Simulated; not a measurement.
# SrFe2As2, a composed functional: a self-consistent calculation at fixed positions

Program: an electronic-structure code (development build), plane waves with its own PAW datasets. The cell matches entry 9016374 of the Crystallography Open Database, at 1.002 times its volume per atom.

## Input

Lengths are in Å, energies in eV and positions fractional. Keys for the starting density, mixing and convergence are left out.

```yaml
crystal:
  lattice:
    - [0.0, 3.92752, 0.0]
    - [3.92752, 0.0, 0.0]
    - [1.96376, 1.96376, -6.187273]
  atoms:
    - { symbol: Sr, position: [0.0, 0.0, 0.0] }
    - { symbol: Fe, position: [0.25, 0.75, 0.5] }
    - { symbol: Fe, position: [0.75, 0.25, 0.5] }
    - { symbol: As, position: [0.36, 0.36, 0.28] }
    - { symbol: As, position: [0.64, 0.64, 0.72] }
kpoints:
  mp_grid: { grid: [5, 5, 3], shift: [0.5, 0.5, 0.5] }
magnetization:
  spin_polarized: false
scf:
  occupations: { method: fermi_dirac, width: 0.0196 }
  lower_state_search: "off"
hamiltonian:
  pseudopotentials: { kind: paw }
  xc: { exchange: rpbe, correlation: lda }
basis:
  ecutwfc: 420
```

## Result

- Free energy: -22419.9555 eV per cell, -4483.9911 eV per atom (its zero depends on the PAW datasets)
- Energy extrapolated to zero smearing: -22419.9501 eV per cell
- Valence electrons: 72
- k-points at the start of the run: 24
- Spin: not polarised

Electrons near each atom are the smooth valence density's integral over a sphere (radii in Å: Sr 1.40, Fe 1.40, As 1.40). The spheres may overlap, only waves up to 11 Å⁻¹ are summed, and the values aren't ionic charges.

| Atom | Electrons |
|---|---|
| Sr 1 | 8.07 |
| Fe 2 | 15.90 |
| Fe 3 | 15.90 |
| As 4 | 14.42 |
| As 5 | 14.42 |

Long-wave Fourier components of the smooth valence density, as its integral over the cell times exp(-iG·r), in electrons:

| h k l | d, Å | Re | Im |
|---|---|---|---|
| 0 0 1 | 6.187 | -26.5 | 0.00 |
| 0 1 0 | 3.744 | -8.86 | 0.00 |
| 0 1 1 | 3.744 | -8.85 | 0.00 |
| 1 0 0 | 3.744 | -8.86 | 0.00 |
| 1 0 1 | 3.744 | -8.85 | 0.00 |
| 0 0 2 | 3.094 | 8.86 | 0.00 |
| 0 1 2 | 2.844 | 21.3 | 0.00 |
| 0 1 -1 | 2.844 | 21.3 | 0.00 |
| 1 0 2 | 2.844 | 21.3 | 0.00 |
| 1 0 -1 | 2.844 | 21.3 | 0.00 |
| 1 1 1 | 2.777 | 1.48 | 0.00 |
| 1 -1 0 | 2.777 | 1.48 | 0.00 |
| 1 1 0 | 2.534 | 21.1 | 0.00 |
| 1 1 2 | 2.534 | 21.1 | 0.00 |

This state isn't known to be the ground state.
